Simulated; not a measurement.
# PtO2La2, RPBE with spin-orbit coupling: a self-consistent calculation at fixed positions

Program: an electronic-structure code (development build), plane waves with its own PAW datasets. The cell is a known structure type with other elements put in, at an estimated volume. It was generated, and needn't be a real material.

## Input

Lengths are in Å, energies in eV and positions fractional. Keys for the starting density, mixing and convergence are left out.

```yaml
crystal:
  lattice:
    - [0.0, 3.842693, 0.0]
    - [3.842693, 0.0, 0.0]
    - [1.921347, 1.921347, -6.102679]
  atoms:
    - { symbol: Pt, position: [0.0, 0.0, 0.0] }
    - { symbol: O, position: [0.25, 0.75, 0.5] }
    - { symbol: O, position: [0.75, 0.25, 0.5] }
    - { symbol: La, position: [0.34175, 0.34175, 0.3165] }
    - { symbol: La, position: [0.65825, 0.65825, 0.6835] }
kpoints:
  mp_grid: { grid: [5, 5, 3], shift: [0.5, 0.5, 0.5] }
magnetization:
  noncollinear: true
  spin_orbit: true
scf:
  occupations: { method: fermi_dirac }
hamiltonian:
  pseudopotentials: { kind: paw_fr }
  xc: rpbe
basis:
  ecutwfc: 420
```

## Result

- Free energy: -26246.0912 eV per cell, -5249.2182 eV per atom (its zero depends on the PAW datasets)
- Energy extrapolated to zero smearing: -26246.0893 eV per cell
- Valence electrons: 52
- k-points at the start of the run: 24
- Spin: spinor wavefunctions, with every site's spin moment under 0.01 μB

Electrons near each atom are the smooth valence density's integral over a sphere (radii in Å: Pt 1.40, O 0.95, La 1.40). The spheres may overlap, only waves up to 11 Å⁻¹ are summed, and the values aren't ionic charges.

| Atom | Electrons |
|---|---|
| Pt 1 | 16.91 |
| O 2 | 5.86 |
| O 3 | 5.86 |
| La 4 | 8.57 |
| La 5 | 8.57 |

Long-wave Fourier components of the smooth valence density, as its integral over the cell times exp(-iG·r), in electrons:

| h k l | d, Å | Re | Im |
|---|---|---|---|
| 0 0 1 | 6.103 | -2.15 | 0.00 |
| 1 0 0 | 3.665 | 6.90 | 0.00 |
| 0 1 0 | 3.665 | 6.90 | 0.00 |
| 0 1 1 | 3.665 | 6.90 | 0.00 |
| 1 0 1 | 3.665 | 6.90 | 0.00 |
| 0 0 2 | 3.051 | 14.7 | 0.00 |
| 0 1 2 | 2.794 | 17.3 | 0.00 |
| 0 1 -1 | 2.794 | 17.3 | 0.00 |
| 1 0 2 | 2.794 | 17.3 | 0.00 |
| 1 0 -1 | 2.794 | 17.3 | 0.00 |
| 1 1 1 | 2.717 | 8.13 | 0.00 |
| 1 -1 0 | 2.717 | 8.13 | 0.00 |
| 1 1 0 | 2.482 | 14.4 | 0.00 |
| 1 -1 1 | 2.482 | 14.4 | 0.00 |

This state isn't known to be the ground state.
